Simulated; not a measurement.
# F6EuInCs2, a composed functional: a self-consistent calculation at fixed positions

Program: an electronic-structure code (development build), plane waves with its own PAW datasets. The cell is disordered. It was generated, and needn't be a real material.

## Input

Lengths are in Å, energies in eV and positions fractional. Keys for the starting density, mixing and convergence are left out.

```yaml
crystal:
  lattice:
    - [6.95104, -0.077927, 0.617594]
    - [0.191012, 5.425383, 1.378429]
    - [-1.237509, 0.285861, 5.963327]
  atoms:
    - { symbol: F, position: [0.394631, 0.033059, 0.460883] }
    - { symbol: F, position: [0.154241, 0.72385, 0.664639] }
    - { symbol: F, position: [0.763816, 0.171223, 0.957901] }
    - { symbol: F, position: [0.018233, 0.715853, 0.952348] }
    - { symbol: F, position: [0.223197, 0.665392, 0.414146] }
    - { symbol: F, position: [0.002852, 0.485395, 0.2287] }
    - { symbol: Eu, position: [0.753403, 0.281478, 0.506268] }
    - { symbol: In, position: [0.898319, 0.821512, 0.344131] }
    - { symbol: Cs, position: [0.18504, 0.179763, 0.977047] }
    - { symbol: Cs, position: [0.598867, 0.681405, 0.888288] }
kpoints:
  mp_grid: { grid: [3, 4, 3], shift: [0.5, 0.0, 0.5] }
magnetization:
  spin_polarized: false
scf:
  occupations: { method: fermi_dirac }
  lower_state_search: "off"
hamiltonian:
  pseudopotentials: { kind: paw }
  xc: { exchange: pbe, correlation: vwn5 }
basis:
  ecutwfc: 420
```

## Result

- Free energy: -30864.1744 eV per cell, -3086.4174 eV per atom (its zero depends on the PAW datasets)
- Energy extrapolated to zero smearing: -30863.9307 eV per cell
- Valence electrons: 90
- k-points at the start of the run: 19
- Spin: not polarised

Electrons near each atom are the smooth valence density's integral over a sphere (radii in Å: F 0.96, Eu 1.40, In 1.40, Cs 1.40). The spheres may overlap, only waves up to 11 Å⁻¹ are summed, and the values aren't ionic charges.

| Atom | Electrons |
|---|---|
| F 1 | 6.63 |
| F 2 | 6.60 |
| F 3 | 6.68 |
| F 4 | 6.65 |
| F 5 | 6.62 |
| F 6 | 6.68 |
| Eu 7 | 14.69 |
| In 8 | 11.35 |
| Cs 9 | 6.71 |
| Cs 10 | 6.71 |

Long-wave Fourier components of the smooth valence density, as its integral over the cell times exp(-iG·r), in electrons:

| h k l | d, Å | Re | Im |
|---|---|---|---|
| 1 0 0 | 6.909 | 20.3 | 8.31 |
| 0 0 1 | 5.802 | -10.7 | -5.66 |
| 0 1 0 | 5.361 | -0.62 | 7.07 |
| 1 0 -1 | 4.769 | 1.96 | 8.54 |
| 0 1 1 | 4.659 | 0.03 | 1.35 |
| 1 1 0 | 4.412 | 8.21 | 11.9 |
| 1 0 1 | 4.176 | 5.84 | -9.50 |
| 1 -1 0 | 4.078 | -23.6 | -11.1 |
| 1 -1 -1 | 3.931 | 19.5 | 8.36 |
| 1 1 1 | 3.798 | -4.97 | 7.27 |
| 0 1 -1 | 3.472 | -2.79 | -1.63 |
| 2 0 0 | 3.454 | -10.6 | 0.14 |
| 1 1 -1 | 3.282 | -13.3 | -13.1 |
| 2 0 -1 | 3.160 | -1.19 | -4.47 |

This state isn't known to be the ground state.
